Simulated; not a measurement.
# As2O2Br2, r2SCAN: a self-consistent calculation at fixed positions

Program: an electronic-structure code (development build), plane waves with its own PAW datasets. The cell is a known structure type with other elements put in, then strained and with its atoms displaced. It was generated, and needn't be a real material.

## Input

Lengths are in Å, energies in eV and positions fractional. Keys for the starting density, mixing and convergence are left out.

```yaml
crystal:
  lattice:
    - [4.162517, -0.041919, 0.127996]
    - [-0.036471, 3.612537, 0.063288]
    - [0.270577, 0.153775, 8.982439]
  atoms:
    - { symbol: As, position: [0.002735, 0.502595, 0.097713] }
    - { symbol: As, position: [0.504208, 0.981549, 0.89696] }
    - { symbol: O, position: [0.978104, 0.004074, 0.97583] }
    - { symbol: O, position: [0.510694, 0.515497, 0.030739] }
    - { symbol: Br, position: [0.979334, 0.99601, 0.345984] }
    - { symbol: Br, position: [0.518802, 0.50873, 0.649051] }
kpoints:
  mp_grid: { grid: [4, 5, 2], shift: [0.0, 0.5, 0.0] }
magnetization:
  spin_polarized: false
scf:
  occupations: { method: fermi_dirac }
  lower_state_search: "off"
hamiltonian:
  pseudopotentials: { kind: paw }
  xc: r2scan
basis:
  ecutwfc: 500
```

## Result

- Free energy: -16449.6102 eV per cell, -2741.6017 eV per atom (its zero depends on the PAW datasets)
- Energy extrapolated to zero smearing: -16449.6101 eV per cell
- Valence electrons: 56
- k-points at the start of the run: 22
- Spin: not polarised

Electrons near each atom are the smooth valence density's integral over a sphere (radii in Å: As 1.40, O 0.95, Br 1.40). The spheres may overlap, only waves up to 11 Å⁻¹ are summed, and the values aren't ionic charges.

| Atom | Electrons |
|---|---|
| As 1 | 13.72 |
| As 2 | 13.68 |
| O 3 | 5.64 |
| O 4 | 5.63 |
| Br 5 | 5.96 |
| Br 6 | 5.95 |

Long-wave Fourier components of the smooth valence density, as its integral over the cell times exp(-iG·r), in electrons:

| h k l | d, Å | Re | Im |
|---|---|---|---|
| 0 0 1 | 8.966 | 26.7 | 0.01 |
| 0 0 2 | 4.483 | 13.9 | -0.26 |
| 1 0 0 | 4.156 | -0.04 | 2.22 |
| 1 0 1 | 3.862 | 0.05 | -17.7 |
| 1 0 -1 | 3.685 | 0.57 | 18.1 |
| 0 1 0 | 3.610 | -0.04 | 2.06 |
| 0 1 1 | 3.391 | -0.72 | 9.60 |
| 0 1 -1 | 3.308 | 0.45 | -7.12 |
| 1 0 2 | 3.146 | 0.08 | -9.94 |
| 0 0 3 | 2.989 | 7.00 | -0.53 |
| 1 0 -2 | 2.959 | 1.04 | 11.2 |
| 0 1 2 | 2.862 | -1.24 | 26.5 |
| 0 1 -2 | 2.764 | -0.02 | -24.5 |
| 1 -1 0 | 2.755 | -5.52 | 2.23 |

This state isn't known to be the ground state.
